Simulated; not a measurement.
# C8Ag2Na2, r2SCAN: a self-consistent calculation at fixed positions

Program: an electronic-structure code (development build), plane waves with its own PAW datasets. The cell is a known structure type with other elements put in, at an estimated volume. It was generated, and needn't be a real material.

## Input

Lengths are in Å, energies in eV and positions fractional. Keys for the starting density, mixing and convergence are left out.

```yaml
crystal:
  lattice:
    - [0.0, 5.291042, 0.0]
    - [5.291042, 0.0, 0.0]
    - [2.645521, 2.645521, -5.042726]
  atoms:
    - { symbol: C, position: [0.798, 0.298, 0.746] }
    - { symbol: C, position: [0.298, 0.456, 0.746] }
    - { symbol: C, position: [0.456, 0.956, 0.746] }
    - { symbol: C, position: [0.956, 0.798, 0.746] }
    - { symbol: C, position: [0.702, 0.544, 0.254] }
    - { symbol: C, position: [0.202, 0.702, 0.254] }
    - { symbol: C, position: [0.044, 0.202, 0.254] }
    - { symbol: C, position: [0.544, 0.044, 0.254] }
    - { symbol: Ag, position: [0.5, 0.0, 0.0] }
    - { symbol: Ag, position: [0.0, 0.5, 0.0] }
    - { symbol: Na, position: [0.25, 0.25, 0.5] }
    - { symbol: Na, position: [0.75, 0.75, 0.5] }
kpoints:
  mp_grid: { grid: [4, 4, 4], shift: [0.0, 0.0, 0.5] }
magnetization:
  spin_polarized: false
scf:
  occupations: { method: fermi_dirac }
  lower_state_search: "off"
hamiltonian:
  pseudopotentials: { kind: paw }
  xc: r2scan
basis:
  ecutwfc: 500
```

## Result

- Free energy: -20150.7620 eV per cell, -1679.2302 eV per atom (its zero depends on the PAW datasets)
- Energy extrapolated to zero smearing: -20150.6487 eV per cell
- Valence electrons: 88
- k-points at the start of the run: 11
- Spin: not polarised

Electrons near each atom are the smooth valence density's integral over a sphere (radii in Å: C 1.06, Ag 1.40, Na 1.40). The spheres may overlap, only waves up to 11 Å⁻¹ are summed, and the values aren't ionic charges.

| Atom | Electrons |
|---|---|
| C 1 | 3.49 |
| C 2 | 3.49 |
| C 3 | 3.49 |
| C 4 | 3.49 |
| C 5 | 3.49 |
| C 6 | 3.49 |
| C 7 | 3.49 |
| C 8 | 3.49 |
| Ag 9 | 19.76 |
| Ag 10 | 19.76 |
| Na 11 | 8.93 |
| Na 12 | 8.93 |

Long-wave Fourier components of the smooth valence density, as its integral over the cell times exp(-iG·r), in electrons:

| h k l | d, Å | Re | Im |
|---|---|---|---|
| 0 0 1 | 5.043 | 15.5 | 0.00 |
| 1 1 1 | 3.741 | -18.8 | 0.00 |
| 1 -1 0 | 3.741 | -18.8 | 0.00 |
| 1 1 0 | 3.005 | -38.2 | 0.00 |
| 1 1 2 | 3.005 | -38.2 | 0.00 |
| 1 -1 1 | 3.005 | -38.2 | 0.00 |
| 1 -1 -1 | 3.005 | -38.2 | 0.00 |
| 0 2 1 | 2.646 | 26.6 | 0.00 |
| 2 0 1 | 2.646 | 26.6 | 0.00 |
| 0 0 2 | 2.521 | 20.0 | 0.00 |
| 0 2 0 | 2.343 | 8.71 | 0.00 |
| 0 2 2 | 2.343 | 8.71 | 0.00 |
| 2 0 0 | 2.343 | 8.71 | 0.00 |
| 2 0 2 | 2.343 | 8.71 | 0.00 |

This state isn't known to be the ground state.
